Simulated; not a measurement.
# S2Tl4As, revPBE: a self-consistent calculation at fixed positions

Program: an electronic-structure code (development build), plane waves with its own PAW datasets. The cell is a crystal's, with a point defect. It was generated, and needn't be a real material.

## Input

Lengths are in Å, energies in eV and positions fractional. Keys for the starting density, mixing and convergence are left out.

```yaml
crystal:
  lattice:
    - [6.455436, -0.024143, 0.035859]
    - [-3.248627, 5.579168, -0.015466]
    - [0.046843, 0.003715, 8.449785]
  atoms:
    - { symbol: S, position: [0.334155, 0.665554, 0.24886] }
    - { symbol: S, position: [0.668847, 0.332267, 0.745785] }
    - { symbol: Tl, position: [0.996051, 0.001239, 0.003966] }
    - { symbol: Tl, position: [0.005904, 0.003159, 0.497366] }
    - { symbol: Tl, position: [0.666672, 0.337067, 0.250229] }
    - { symbol: Tl, position: [0.345427, 0.669194, 0.75013] }
    - { symbol: As, position: [0.470684, 0.959641, 0.461408] }
kpoints:
  mp_grid: { grid: [3, 3, 2], shift: [0.5, 0.0, 0.5] }
magnetization:
  spin_polarized: false
scf:
  occupations: { method: cold, width: 0.0107 }
  lower_state_search: "off"
hamiltonian:
  pseudopotentials: { kind: paw }
  xc: revpbe
basis:
  ecutwfc: 420
```

## Result

- Free energy: -52487.5390 eV per cell, -7498.2199 eV per atom (its zero depends on the PAW datasets)
- Energy extrapolated to zero smearing: -52487.5389 eV per cell
- Valence electrons: 79
- k-points at the start of the run: 9
- Spin: not polarised

Electrons near each atom are the smooth valence density's integral over a sphere (radii in Å: S 1.32, Tl 1.40, As 1.40). The spheres may overlap, only waves up to 11 Å⁻¹ are summed, and the values aren't ionic charges.

| Atom | Electrons |
|---|---|
| S 1 | 5.10 |
| S 2 | 4.98 |
| Tl 3 | 11.06 |
| Tl 4 | 11.12 |
| Tl 5 | 11.17 |
| Tl 6 | 11.13 |
| As 7 | 13.84 |

Long-wave Fourier components of the smooth valence density, as its integral over the cell times exp(-iG·r), in electrons:

| h k l | d, Å | Re | Im |
|---|---|---|---|
| 0 0 1 | 8.449 | -13.9 | -3.79 |
| 1 -1 0 | 5.603 | -7.06 | 1.23 |
| 0 1 0 | 5.567 | 17.9 | 3.13 |
| 1 0 0 | 5.566 | -8.23 | -1.96 |
| 1 -1 1 | 4.689 | 2.77 | 2.50 |
| 1 0 1 | 4.670 | 20.0 | 4.62 |
| 0 1 1 | 4.651 | -20.0 | -5.66 |
| 1 -1 -1 | 4.650 | 21.3 | -2.96 |
| 0 1 -1 | 4.647 | -3.59 | 0.19 |
| 1 0 -1 | 4.627 | 3.72 | 0.73 |
| 0 0 2 | 4.225 | 2.40 | 5.21 |
| 1 -1 2 | 3.388 | 15.8 | -4.42 |
| 1 0 2 | 3.382 | 18.6 | -7.17 |
| 0 1 2 | 3.367 | 34.5 | 6.84 |

This state isn't known to be the ground state.
